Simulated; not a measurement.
# Rh6B2, PBE with spin-orbit coupling: a self-consistent calculation at fixed positions

Program: an electronic-structure code (development build), plane waves with its own PAW datasets. The cell is a known structure type with other elements put in, at an estimated volume. It was generated, and needn't be a real material.

## Input

Lengths are in Å, energies in eV and positions fractional. Keys for the starting density, mixing and convergence are left out.

```yaml
crystal:
  lattice:
    - [7.141764, 0.0, 0.0]
    - [0.0, 3.570882, 0.0]
    - [0.0, 0.0, 3.570882]
  atoms:
    - { symbol: Rh, position: [0.0, 0.5, 0.5], spin: 1, spin_axis: [0.0, 0.0, 1.0] }
    - { symbol: Rh, position: [0.5, 0.5, 0.5], spin: 1, spin_axis: [0.0, 0.0, 1.0] }
    - { symbol: Rh, position: [0.25, 0.0, 0.5], spin: 1, spin_axis: [0.0, 0.0, 1.0] }
    - { symbol: Rh, position: [0.75, 0.0, 0.5], spin: 1, spin_axis: [0.0, 0.0, 1.0] }
    - { symbol: Rh, position: [0.25, 0.5, 0.0], spin: 1, spin_axis: [0.0, 0.0, 1.0] }
    - { symbol: Rh, position: [0.75, 0.5, 0.0], spin: 1, spin_axis: [0.0, 0.0, 1.0] }
    - { symbol: B, position: [0.0, 0.0, 0.0] }
    - { symbol: B, position: [0.5, 0.0, 0.0] }
kpoints:
  mp_grid: { grid: [3, 5, 5], shift: [0.0, 0.5, 0.5] }
magnetization:
  noncollinear: true
  spin_orbit: true
scf:
  occupations: { method: gaussian, width: 0.2312 }
hamiltonian:
  pseudopotentials: { kind: paw_fr }
  xc: pbe
basis:
  ecutwfc: 420
```

## Result

- Free energy: -38735.9197 eV per cell, -4841.9900 eV per atom (its zero depends on the PAW datasets)
- Energy extrapolated to zero smearing: -38735.8082 eV per cell
- Valence electrons: 108
- k-points at the start of the run: 18
- Spin: spinor wavefunctions, with every site's spin moment under 0.01 μB

Electrons near each atom are the smooth valence density's integral over a sphere (radii in Å: Rh 1.40, B 1.15). The spheres may overlap, only waves up to 11 Å⁻¹ are summed, and the values aren't ionic charges.

| Atom | Electrons |
|---|---|
| Rh 1 | 16.82 |
| Rh 2 | 16.82 |
| Rh 3 | 16.82 |
| Rh 4 | 16.82 |
| Rh 5 | 16.82 |
| Rh 6 | 16.82 |
| B 7 | 2.53 |
| B 8 | 2.53 |

Long-wave Fourier components of the smooth valence density, as its integral over the cell times exp(-iG·r), in electrons:

| h k l | d, Å | Re | Im |
|---|---|---|---|
| 0 0 1 | 3.571 | -21.0 | 0.00 |
| 0 1 0 | 3.571 | -21.0 | 0.00 |
| 2 0 0 | 3.571 | -21.0 | 0.00 |
| 0 1 1 | 2.525 | -16.3 | 0.00 |
| 0 1 -1 | 2.525 | -16.3 | 0.00 |
| 2 0 1 | 2.525 | -16.3 | 0.00 |
| 2 0 -1 | 2.525 | -16.3 | 0.00 |
| 2 1 0 | 2.525 | -16.3 | 0.00 |
| 2 -1 0 | 2.525 | -16.3 | 0.00 |
| 2 1 1 | 2.062 | 42.7 | 0.00 |
| 2 1 -1 | 2.062 | 42.7 | 0.00 |
| 2 -1 1 | 2.062 | 42.7 | 0.00 |
| 2 -1 -1 | 2.062 | 42.7 | 0.00 |
| 0 0 2 | 1.785 | 33.4 | 0.00 |

This state isn't known to be the ground state.
